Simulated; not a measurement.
# SiAg, a composed functional: a self-consistent calculation at fixed positions

Program: an electronic-structure code (development build), plane waves with its own PAW datasets. The cell is a crystal's, with a point defect. It was generated, and needn't be a real material.

## Input

Lengths are in Å, energies in eV and positions fractional. Keys for the starting density, mixing and convergence are left out.

```yaml
crystal:
  lattice:
    - [3.033778, 0.064931, 0.015081]
    - [0.064931, 3.066197, 0.014916]
    - [0.015081, 0.014916, 3.081348]
  atoms:
    - { symbol: Si, position: [0.503564, 0.501078, 0.501378] }
    - { symbol: Ag, position: [0.00833, 0.999447, 0.984812] }
kpoints:
  mp_grid: { grid: [6, 6, 6], shift: [0.0, 0.0, 0.5] }
magnetization:
  spin_polarized: false
scf:
  occupations: { method: fermi_dirac }
  lower_state_search: "off"
hamiltonian:
  pseudopotentials: { kind: paw }
  xc: { exchange: { slater: 0.88, rpw86: 0.12 }, correlation: pbe }
basis:
  ecutwfc: 420
```

## Result

- Free energy: -8033.2164 eV per cell, -4016.6082 eV per atom (its zero depends on the PAW datasets)
- Energy extrapolated to zero smearing: -8033.2062 eV per cell
- Valence electrons: 23
- k-points at the start of the run: 108
- Spin: not polarised

Electrons near each atom are the smooth valence density's integral over a sphere (radii in Å: Si 1.40, Ag 1.40). The spheres may overlap, only waves up to 11 Å⁻¹ are summed, and the values aren't ionic charges.

| Atom | Electrons |
|---|---|
| Si 1 | 3.42 |
| Ag 2 | 18.40 |

Long-wave Fourier components of the smooth valence density, as its integral over the cell times exp(-iG·r), in electrons:

| h k l | d, Å | Re | Im |
|---|---|---|---|
| 0 0 1 | 3.081 | 11.6 | 1.23 |
| 0 1 0 | 3.064 | 11.6 | 0.05 |
| 1 0 0 | 3.032 | 11.6 | -0.64 |
| 1 1 0 | 2.202 | 9.56 | -0.47 |
| 0 1 1 | 2.183 | 9.39 | 0.92 |
| 1 0 1 | 2.171 | 9.36 | 0.40 |
| 0 1 -1 | 2.163 | 9.28 | -0.85 |
| 1 0 -1 | 2.151 | 9.14 | -1.35 |
| 1 -1 0 | 2.111 | 8.96 | -0.50 |
| 1 1 1 | 1.803 | 7.16 | 0.33 |
| 1 1 -1 | 1.780 | 6.97 | -1.00 |
| 1 -1 1 | 1.741 | 6.82 | 0.26 |
| 1 -1 -1 | 1.741 | 6.75 | -1.01 |
| 0 0 2 | 1.541 | 5.04 | 1.01 |

This state isn't known to be the ground state.
